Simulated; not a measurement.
# CaPb3, PBE: a self-consistent calculation at fixed positions

Program: an electronic-structure code (development build), plane waves with its own PAW datasets. The cell is strained, with displaced atoms. It was generated, and needn't be a real material.

## Input

Lengths are in Å, energies in eV and positions fractional. Keys for the starting density, mixing and convergence are left out.

```yaml
crystal:
  lattice:
    - [4.879284, -0.003253, -0.000403]
    - [-0.003253, 4.869316, 0.003323]
    - [-0.000403, 0.003323, 4.867646]
  atoms:
    - { symbol: Ca, position: [0.006924, 0.004789, 0.998585] }
    - { symbol: Pb, position: [0.990046, 0.500825, 0.487228] }
    - { symbol: Pb, position: [0.500511, 0.985998, 0.51103] }
    - { symbol: Pb, position: [0.509127, 0.507958, 0.998843] }
kpoints:
  mp_grid: { grid: [4, 4, 4], shift: [0.5, 0.5, 0.0] }
magnetization:
  spin_polarized: false
scf:
  occupations: { method: fermi_dirac }
  lower_state_search: "off"
hamiltonian:
  pseudopotentials: { kind: paw }
  xc: pbe
basis:
  ecutwfc: 420
```

## Result

- Free energy: -37537.4000 eV per cell, -9384.3500 eV per atom (its zero depends on the PAW datasets)
- Energy extrapolated to zero smearing: -37537.3761 eV per cell
- Valence electrons: 52
- k-points at the start of the run: 32
- Spin: not polarised

Electrons near each atom are the smooth valence density's integral over a sphere (radii in Å: Ca 1.40, Pb 1.40). The spheres may overlap, only waves up to 11 Å⁻¹ are summed, and the values aren't ionic charges.

| Atom | Electrons |
|---|---|
| Ca 1 | 8.44 |
| Pb 2 | 12.04 |
| Pb 3 | 12.04 |
| Pb 4 | 12.04 |

Long-wave Fourier components of the smooth valence density, as its integral over the cell times exp(-iG·r), in electrons:

| h k l | d, Å | Re | Im |
|---|---|---|---|
| 1 0 0 | 4.879 | -3.14 | 0.99 |
| 0 1 0 | 4.869 | -3.16 | 1.31 |
| 0 0 1 | 4.868 | -3.06 | 0.03 |
| 1 -1 0 | 3.449 | -2.32 | 0.05 |
| 1 0 -1 | 3.446 | -2.39 | 0.94 |
| 1 0 1 | 3.446 | -2.31 | -1.62 |
| 0 1 1 | 3.445 | -2.40 | 0.71 |
| 1 1 0 | 3.444 | -2.39 | -2.58 |
| 0 1 -1 | 3.440 | -2.29 | -1.81 |
| 1 -1 -1 | 2.816 | 26.1 | -0.46 |
| 1 1 1 | 2.813 | 26.0 | 0.02 |
| 1 -1 1 | 2.813 | 25.9 | -0.11 |
| 1 1 -1 | 2.811 | 25.9 | -0.32 |
| 2 0 0 | 2.440 | 21.9 | -0.36 |

This state isn't known to be the ground state.
